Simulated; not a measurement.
# NbAl15N16, PBE +U: a self-consistent calculation at fixed positions

Program: an electronic-structure code (development build), plane waves with its own PAW datasets. The cell is a crystal's, with a point defect. It was generated, and needn't be a real material.

## Input

Lengths are in Å, energies in eV and positions fractional. Keys for the starting density, mixing and convergence are left out.

```yaml
crystal:
  lattice:
    - [6.2741466, 0.0, 0.0]
    - [-3.1370733, 5.43357034, 0.0]
    - [0.0, 0.0, 10.13274676]
  atoms:
    - { symbol: Nb, position: [0.166666667, 0.833333333, 0.0], spin: 2.0 }
    - { symbol: Al, position: [0.166666667, 0.833333333, 0.5] }
    - { symbol: Al, position: [0.166666667, 0.333333333, 0.0] }
    - { symbol: Al, position: [0.166666667, 0.333333333, 0.5] }
    - { symbol: Al, position: [0.666666667, 0.833333333, 0.0] }
    - { symbol: Al, position: [0.666666667, 0.833333333, 0.5] }
    - { symbol: Al, position: [0.666666667, 0.333333333, 0.0] }
    - { symbol: Al, position: [0.666666667, 0.333333333, 0.5] }
    - { symbol: Al, position: [0.333333333, 0.666666667, 0.25] }
    - { symbol: Al, position: [0.333333333, 0.666666667, 0.75] }
    - { symbol: Al, position: [0.333333333, 0.166666667, 0.25] }
    - { symbol: Al, position: [0.333333333, 0.166666667, 0.75] }
    - { symbol: Al, position: [0.833333333, 0.666666667, 0.25] }
    - { symbol: Al, position: [0.833333333, 0.666666667, 0.75] }
    - { symbol: Al, position: [0.833333333, 0.166666667, 0.25] }
    - { symbol: Al, position: [0.833333333, 0.166666667, 0.75] }
    - { symbol: "N", position: [0.166666667, 0.833333333, 0.1895] }
    - { symbol: "N", position: [0.166666667, 0.833333333, 0.6895] }
    - { symbol: "N", position: [0.166666667, 0.333333333, 0.1895] }
    - { symbol: "N", position: [0.166666667, 0.333333333, 0.6895] }
    - { symbol: "N", position: [0.666666667, 0.833333333, 0.1895] }
    - { symbol: "N", position: [0.666666667, 0.833333333, 0.6895] }
    - { symbol: "N", position: [0.666666667, 0.333333333, 0.1895] }
    - { symbol: "N", position: [0.666666667, 0.333333333, 0.6895] }
    - { symbol: "N", position: [0.333333333, 0.666666667, 0.4395] }
    - { symbol: "N", position: [0.333333333, 0.666666667, 0.9395] }
    - { symbol: "N", position: [0.333333333, 0.166666667, 0.4395] }
    - { symbol: "N", position: [0.333333333, 0.166666667, 0.9395] }
    - { symbol: "N", position: [0.833333333, 0.666666667, 0.4395] }
    - { symbol: "N", position: [0.833333333, 0.666666667, 0.9395] }
    - { symbol: "N", position: [0.833333333, 0.166666667, 0.4395] }
    - { symbol: "N", position: [0.833333333, 0.166666667, 0.9395] }
kpoints:
  mp_grid: { grid: [4, 4, 2], shift: [0.0, 0.0, 0.5] }
magnetization:
  spin_polarized: true
scf:
  occupations: { method: fermi_dirac, width: 0.0188 }
hamiltonian:
  pseudopotentials: { kind: paw }
  xc: pbe
  hubbard:
    projectors: all-electron-ortho-atomic
    sites: [{ species: Nb, l: d, u_eff: 3.96 }]
basis:
  ecutwfc: 420
```

## Result

- Free energy: -18793.6854 eV per cell, -587.3027 eV per atom (its zero depends on the PAW datasets)
- Energy extrapolated to zero smearing: -18793.6854 eV per cell
- Valence electrons: 138
- k-points at the start of the run: 5
- Spin: collinear
- Total spin moment of the cell: about 2.0 μB

Electrons near each atom are the smooth valence density's integral over a sphere (radii in Å: Nb 1.40, Al 1.40, N 1.02). The spheres may overlap, only waves up to 11 Å⁻¹ are summed, and the values aren't ionic charges. The spin moments are the program's own, from other spheres that don't overlap.

| Atom | Electrons | Spin moment, μB |
|---|---|---|
| Nb 1 | 12.67 | 0.71 |
| Al 2 | 3.27 | 0.00 |
| Al 3 | 3.30 | 0.01 |
| Al 4 | 3.28 | 0.00 |
| Al 5 | 3.30 | 0.01 |
| Al 6 | 3.28 | 0.00 |
| Al 7 | 3.30 | 0.01 |
| Al 8 | 3.28 | 0.00 |
| Al 9 | 3.29 | 0.00 |
| Al 10 | 3.29 | 0.00 |
| Al 11 | 3.29 | 0.00 |
| Al 12 | 3.29 | 0.00 |
| Al 13 | 3.29 | 0.00 |
| Al 14 | 3.29 | 0.00 |
| Al 15 | 3.28 | 0.00 |
| Al 16 | 3.28 | 0.00 |
| N 17 | 5.24 | 0.01 |
| N 18 | 5.14 | 0.00 |
| N 19 | 5.13 | 0.00 |
| N 20 | 5.14 | 0.00 |
| N 21 | 5.13 | 0.00 |
| N 22 | 5.14 | 0.00 |
| N 23 | 5.13 | 0.00 |
| N 24 | 5.14 | 0.00 |
| N 25 | 5.14 | 0.00 |
| N 26 | 5.24 | 0.01 |
| N 27 | 5.14 | 0.00 |
| N 28 | 5.24 | 0.01 |
| N 29 | 5.14 | 0.00 |
| N 30 | 5.24 | 0.01 |
| N 31 | 5.14 | 0.00 |
| N 32 | 5.13 | 0.00 |

Eigenvalues of the Hubbard occupation matrices (spin up; spin down):

- Nb 1 4d: 0.31 0.31 0.32 0.92 0.92; 0.14 0.14 0.29 0.29 0.29

Long-wave Fourier components of the smooth valence density, as its integral over the cell times exp(-iG·r), in electrons:

| h k l | d, Å | Re | Im |
|---|---|---|---|
| 0 0 1 | 10.133 | 9.55 | -0.01 |
| 0 1 0 | 5.434 | 4.28 | 7.48 |
| 1 0 0 | 5.434 | 4.28 | -7.48 |
| 1 -1 0 | 5.434 | -4.28 | -7.48 |
| 0 0 2 | 5.066 | 8.43 | 0.04 |
| 0 1 1 | 4.788 | 4.13 | 7.16 |
| 0 1 -1 | 4.788 | 4.08 | 7.22 |
| 1 0 1 | 4.788 | 4.08 | -7.22 |
| 1 0 -1 | 4.788 | 4.13 | -7.16 |
| 1 -1 1 | 4.788 | -4.13 | -7.16 |
| 1 -1 -1 | 4.788 | -4.08 | -7.22 |
| 0 1 2 | 3.705 | 3.64 | 6.39 |
| 0 1 -2 | 3.705 | 3.67 | 6.40 |
| 1 0 2 | 3.705 | 3.67 | -6.40 |

This state isn't known to be the ground state.
